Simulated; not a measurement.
# Ta2Au4, r2SCAN: a self-consistent calculation at fixed positions

Program: an electronic-structure code (development build), plane waves with its own PAW datasets. The cell is a known structure type with other elements put in, then strained and with its atoms displaced. It was generated, and needn't be a real material.

## Input

Lengths are in Å, energies in eV and positions fractional. Keys for the starting density, mixing and convergence are left out.

```yaml
crystal:
  lattice:
    - [0.074412, 4.877747, -0.04779]
    - [4.497043, -2.373536, 0.122793]
    - [-0.111668, 0.047381, -5.067431]
  atoms:
    - { symbol: Ta, position: [0.268699, 0.975706, 0.782533] }
    - { symbol: Ta, position: [0.815318, 0.971979, 0.199227] }
    - { symbol: Au, position: [0.83846, 0.345275, 0.785747] }
    - { symbol: Au, position: [0.165808, 0.740067, 0.234264] }
    - { symbol: Au, position: [0.452338, 0.397688, 0.180193] }
    - { symbol: Au, position: [0.664525, 0.768263, 0.652069] }
kpoints:
  mp_grid: { grid: [4, 4, 4], shift: [0.0, 0.0, 0.5] }
magnetization:
  spin_polarized: false
scf:
  occupations: { method: gaussian, width: 0.0146 }
  lower_state_search: "off"
hamiltonian:
  pseudopotentials: { kind: paw }
  xc: r2scan
basis:
  ecutwfc: 500
```

## Result

- Free energy: -72539.7540 eV per cell, -12089.9590 eV per atom (its zero depends on the PAW datasets)
- Energy extrapolated to zero smearing: -72539.7538 eV per cell
- Valence electrons: 102
- k-points at the start of the run: 32
- Spin: not polarised

Electrons near each atom are the smooth valence density's integral over a sphere (radii in Å: Ta 1.40, Au 1.40). The spheres may overlap, only waves up to 11 Å⁻¹ are summed, and the values aren't ionic charges.

| Atom | Electrons |
|---|---|
| Ta 1 | 11.22 |
| Ta 2 | 11.23 |
| Au 3 | 18.03 |
| Au 4 | 18.17 |
| Au 5 | 18.05 |
| Au 6 | 18.17 |

Long-wave Fourier components of the smooth valence density, as its integral over the cell times exp(-iG·r), in electrons:

| h k l | d, Å | Re | Im |
|---|---|---|---|
| 0 0 1 | 5.063 | 7.88 | -1.44 |
| 0 1 0 | 4.529 | -1.49 | 11.7 |
| 1 0 0 | 4.348 | -3.91 | 7.47 |
| 1 -1 0 | 4.240 | 0.32 | -4.49 |
| 0 1 -1 | 3.453 | -9.06 | -15.9 |
| 1 -1 1 | 3.314 | -6.58 | -16.0 |
| 1 0 -1 | 3.304 | 21.9 | -8.29 |
| 0 1 1 | 3.304 | 2.79 | -6.54 |
| 1 0 1 | 3.293 | -18.9 | -3.70 |
| 1 -1 -1 | 3.191 | -0.79 | 2.83 |
| 1 1 0 | 2.603 | 10.7 | 0.37 |
| 1 -2 0 | 2.533 | 4.89 | 1.21 |
| 0 0 2 | 2.531 | -36.7 | -15.5 |
| 2 -1 0 | 2.438 | -37.5 | 6.65 |

This state isn't known to be the ground state.
